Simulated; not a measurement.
# Se4Ag4Hg6, a composed functional: a self-consistent calculation at fixed positions

Program: an electronic-structure code (development build), plane waves with its own PAW datasets. The cell is a known structure type with other elements put in, at an estimated volume. It was generated, and needn't be a real material.

## Input

Lengths are in Å, energies in eV and positions fractional. Keys for the starting density, mixing and convergence are left out.

```yaml
crystal:
  lattice:
    - [-4.367821, 4.367821, 4.367821]
    - [4.367821, -4.367821, 4.367821]
    - [4.367821, 4.367821, -4.367821]
  atoms:
    - { symbol: Se, position: [0.548, 0.548, 0.548] }
    - { symbol: Se, position: [0.5, 0.0, 0.952] }
    - { symbol: Se, position: [0.952, 0.5, 0.0] }
    - { symbol: Se, position: [0.0, 0.952, 0.5] }
    - { symbol: Ag, position: [0.028, 0.028, 0.028] }
    - { symbol: Ag, position: [0.5, 0.0, 0.472] }
    - { symbol: Ag, position: [0.472, 0.5, 0.0] }
    - { symbol: Ag, position: [0.0, 0.472, 0.5] }
    - { symbol: Hg, position: [0.25, 0.555, 0.305] }
    - { symbol: Hg, position: [0.75, 0.945, 0.195] }
    - { symbol: Hg, position: [0.305, 0.25, 0.555] }
    - { symbol: Hg, position: [0.195, 0.75, 0.945] }
    - { symbol: Hg, position: [0.555, 0.305, 0.25] }
    - { symbol: Hg, position: [0.945, 0.195, 0.75] }
kpoints:
  mp_grid: { grid: [3, 3, 3], shift: [0.5, 0.5, 0.5] }
magnetization:
  spin_polarized: false
scf:
  occupations: { method: gaussian, width: 0.1526 }
  lower_state_search: "off"
hamiltonian:
  pseudopotentials: { kind: paw }
  xc: { exchange: { rpw86: 0.15, rpbe: 0.85 }, correlation: lyp }
basis:
  ecutwfc: 420
```

## Result

- Free energy: -135253.9154 eV per cell, -9660.9940 eV per atom (its zero depends on the PAW datasets)
- Energy extrapolated to zero smearing: -135253.8988 eV per cell
- Valence electrons: 260
- k-points at the start of the run: 4
- Spin: not polarised

Electrons near each atom are the smooth valence density's integral over a sphere (radii in Å: Se 1.40, Ag 1.40, Hg 1.40). The spheres may overlap, only waves up to 11 Å⁻¹ are summed, and the values aren't ionic charges.

| Atom | Electrons |
|---|---|
| Se 1 | 15.25 |
| Se 2 | 15.25 |
| Se 3 | 15.25 |
| Se 4 | 15.25 |
| Ag 5 | 18.05 |
| Ag 6 | 18.05 |
| Ag 7 | 18.05 |
| Ag 8 | 18.05 |
| Hg 9 | 18.80 |
| Hg 10 | 18.80 |
| Hg 11 | 18.80 |
| Hg 12 | 18.80 |
| Hg 13 | 18.80 |
| Hg 14 | 18.80 |

Long-wave Fourier components of the smooth valence density, as its integral over the cell times exp(-iG·r), in electrons:

| h k l | d, Å | Re | Im |
|---|---|---|---|
| 0 0 1 | 6.177 | 0.00 | -18.7 |
| 0 1 0 | 6.177 | 0.00 | -18.7 |
| 0 1 -1 | 6.177 | 0.00 | 18.7 |
| 1 0 0 | 6.177 | 0.00 | -18.7 |
| 1 0 -1 | 6.177 | 0.00 | -18.7 |
| 1 -1 0 | 6.177 | 0.00 | 18.7 |
| 1 1 -1 | 4.368 | -13.0 | 0.00 |
| 1 -1 1 | 4.368 | -13.0 | 0.00 |
| 1 -1 -1 | 4.368 | -13.0 | 0.00 |
| 0 2 -1 | 3.566 | -15.0 | 24.5 |
| 1 1 0 | 3.566 | 15.0 | 24.5 |
| 1 1 -2 | 3.566 | -15.0 | -24.5 |
| 2 0 -1 | 3.566 | 15.0 | -24.5 |
| 0 1 1 | 3.566 | 15.0 | 24.5 |

This state isn't known to be the ground state.
